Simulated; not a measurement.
# V2F6K2, PBE +U: a self-consistent calculation at fixed positions

Program: an electronic-structure code (development build), plane waves with its own PAW datasets. The cell matches entry 4344527 of the Crystallography Open Database, at 0.990 times its volume per atom.

## Input

Lengths are in Å, energies in eV and positions fractional. Keys for the starting density, mixing and convergence are left out.

```yaml
crystal:
  lattice:
    - [4.117425, 4.117425, 0.0]
    - [0.0, 4.117425, 4.117425]
    - [4.117425, 0.0, 4.117425]
  atoms:
    - { symbol: V, position: [0.25, 0.25, 0.25], spin: 2.0 }
    - { symbol: V, position: [0.75, 0.75, 0.75], spin: -2.0 }
    - { symbol: F, position: [0.0, 0.5, 0.5] }
    - { symbol: F, position: [0.5, 0.0, 0.0] }
    - { symbol: F, position: [0.0, 0.5, 0.0] }
    - { symbol: F, position: [0.5, 0.0, 0.5] }
    - { symbol: F, position: [0.0, 0.0, 0.5] }
    - { symbol: F, position: [0.5, 0.5, 0.0] }
    - { symbol: K, position: [0.0, 0.0, 0.0] }
    - { symbol: K, position: [0.5, 0.5, 0.5] }
kpoints:
  mp_grid: { grid: [4, 4, 4], shift: [0.0, 0.0, 0.0] }
magnetization:
  spin_polarized: true
scf:
  occupations: { method: fermi_dirac }
hamiltonian:
  pseudopotentials: { kind: paw }
  xc: pbe
  hubbard:
    projectors: all-electron-ortho-atomic
    sites: [{ species: V, l: d, u_eff: 1.69 }, { species: F, l: p, u_eff: 0.0 }]
    v: [{ species: [V, F], l: [d, p], v: 1.11, r_cut: 2.47 }]
basis:
  ecutwfc: 420
```

## Result

- Free energy: -13760.2705 eV per cell, -1376.0271 eV per atom (its zero depends on the PAW datasets)
- Energy extrapolated to zero smearing: -13760.2705 eV per cell
- Valence electrons: 86
- k-points at the start of the run: 8
- Spin: collinear
- Total spin moment of the cell: about 0.0 μB

Electrons near each atom are the smooth valence density's integral over a sphere (radii in Å: V 1.40, F 0.96, K 1.40). The spheres may overlap, only waves up to 11 Å⁻¹ are summed, and the values aren't ionic charges. The spin moments are the program's own, from other spheres that don't overlap.

| Atom | Electrons | Spin moment, μB |
|---|---|---|
| V 1 | 12.42 | 2.19 |
| V 2 | 12.42 | -2.19 |
| F 3 | 6.74 | 0.00 |
| F 4 | 6.74 | 0.00 |
| F 5 | 6.74 | 0.00 |
| F 6 | 6.74 | 0.00 |
| F 7 | 6.74 | 0.00 |
| F 8 | 6.74 | 0.00 |
| K 9 | 7.83 | 0.00 |
| K 10 | 7.83 | 0.00 |

Long-wave Fourier components of the smooth valence density, as its integral over the cell times exp(-iG·r), in electrons:

| h k l | d, Å | Re | Im |
|---|---|---|---|
| 0 1 1 | 4.117 | -19.7 | 0.00 |
| 1 0 1 | 4.117 | -19.7 | 0.00 |
| 1 1 0 | 4.117 | -19.7 | 0.00 |
| 0 1 -1 | 2.912 | 15.4 | 0.00 |
| 1 0 -1 | 2.912 | 15.4 | 0.00 |
| 1 1 2 | 2.912 | 15.4 | 0.00 |
| 1 2 1 | 2.912 | 15.4 | 0.00 |
| 1 -1 0 | 2.912 | 15.4 | 0.00 |
| 2 1 1 | 2.912 | 15.4 | 0.00 |
| 0 0 2 | 2.377 | 22.0 | 0.00 |
| 0 2 0 | 2.377 | 22.0 | 0.00 |
| 2 0 0 | 2.377 | 22.0 | 0.00 |
| 2 2 2 | 2.377 | 22.0 | 0.00 |
| 0 2 2 | 2.059 | 43.0 | 0.00 |

This state isn't known to be the ground state.
